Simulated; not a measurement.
# Co2K2N4, a composed functional: a self-consistent calculation at fixed positions

Program: an electronic-structure code (development build), plane waves with its own PAW datasets. The cell is a known structure type with other elements put in, then strained and with its atoms displaced. It was generated, and needn't be a real material.

## Input

Lengths are in Å, energies in eV and positions fractional. Keys for the starting density, mixing and convergence are left out.

```yaml
crystal:
  lattice:
    - [3.106667, -0.033132, -0.011894]
    - [-1.582022, 2.729373, 0.000738]
    - [-0.043111, -0.021802, 11.341809]
  atoms:
    - { symbol: Co, position: [0.973207, 0.041286, 0.993092] }
    - { symbol: Co, position: [0.032663, 0.992509, 0.490719] }
    - { symbol: K, position: [0.333804, 0.682672, 0.749462] }
    - { symbol: K, position: [0.663433, 0.28846, 0.249277] }
    - { symbol: "N", position: [0.406324, 0.676788, 0.133614] }
    - { symbol: "N", position: [0.658073, 0.300757, 0.639533] }
    - { symbol: "N", position: [0.359427, 0.674355, 0.366185] }
    - { symbol: "N", position: [0.626123, 0.326967, 0.857367] }
kpoints:
  mp_grid: { grid: [7, 7, 2], shift: [0.5, 0.0, 0.5] }
magnetization:
  spin_polarized: false
scf:
  occupations: { method: fermi_dirac }
  lower_state_search: "off"
hamiltonian:
  pseudopotentials: { kind: paw }
  xc: { exchange: pbe, correlation: lda }
basis:
  ecutwfc: 420
```

## Result

- Free energy: -14971.5797 eV per cell, -1871.4475 eV per atom (its zero depends on the PAW datasets)
- Energy extrapolated to zero smearing: -14971.3903 eV per cell
- Valence electrons: 72
- k-points at the start of the run: 49
- Spin: not polarised

Electrons near each atom are the smooth valence density's integral over a sphere (radii in Å: Co 1.39, K 1.40, N 1.02). The spheres may overlap, only waves up to 11 Å⁻¹ are summed, and the values aren't ionic charges.

| Atom | Electrons |
|---|---|
| Co 1 | 16.14 |
| Co 2 | 16.14 |
| K 3 | 8.70 |
| K 4 | 8.59 |
| N 5 | 4.55 |
| N 6 | 4.54 |
| N 7 | 4.60 |
| N 8 | 4.59 |

Long-wave Fourier components of the smooth valence density, as its integral over the cell times exp(-iG·r), in electrons:

| h k l | d, Å | Re | Im |
|---|---|---|---|
| 0 0 1 | 11.341 | -0.05 | 0.05 |
| 0 0 2 | 5.671 | 12.9 | 2.97 |
| 0 0 3 | 3.780 | -0.01 | -1.56 |
| 0 0 4 | 2.835 | 21.2 | 4.83 |
| 1 -1 0 | 2.720 | 11.8 | 3.04 |
| 0 1 0 | 2.712 | 15.1 | -2.91 |
| 1 0 0 | 2.671 | 10.2 | 0.20 |
| 1 -1 -1 | 2.648 | -0.61 | 8.21 |
| 1 -1 1 | 2.643 | 1.55 | 7.00 |
| 0 1 -1 | 2.640 | -0.57 | -2.67 |
| 0 1 1 | 2.636 | -0.65 | -4.15 |
| 1 0 -1 | 2.605 | -1.49 | 4.25 |
| 1 0 1 | 2.595 | 0.37 | 4.77 |
| 1 -1 -2 | 2.457 | 26.2 | -0.51 |

This state isn't known to be the ground state.
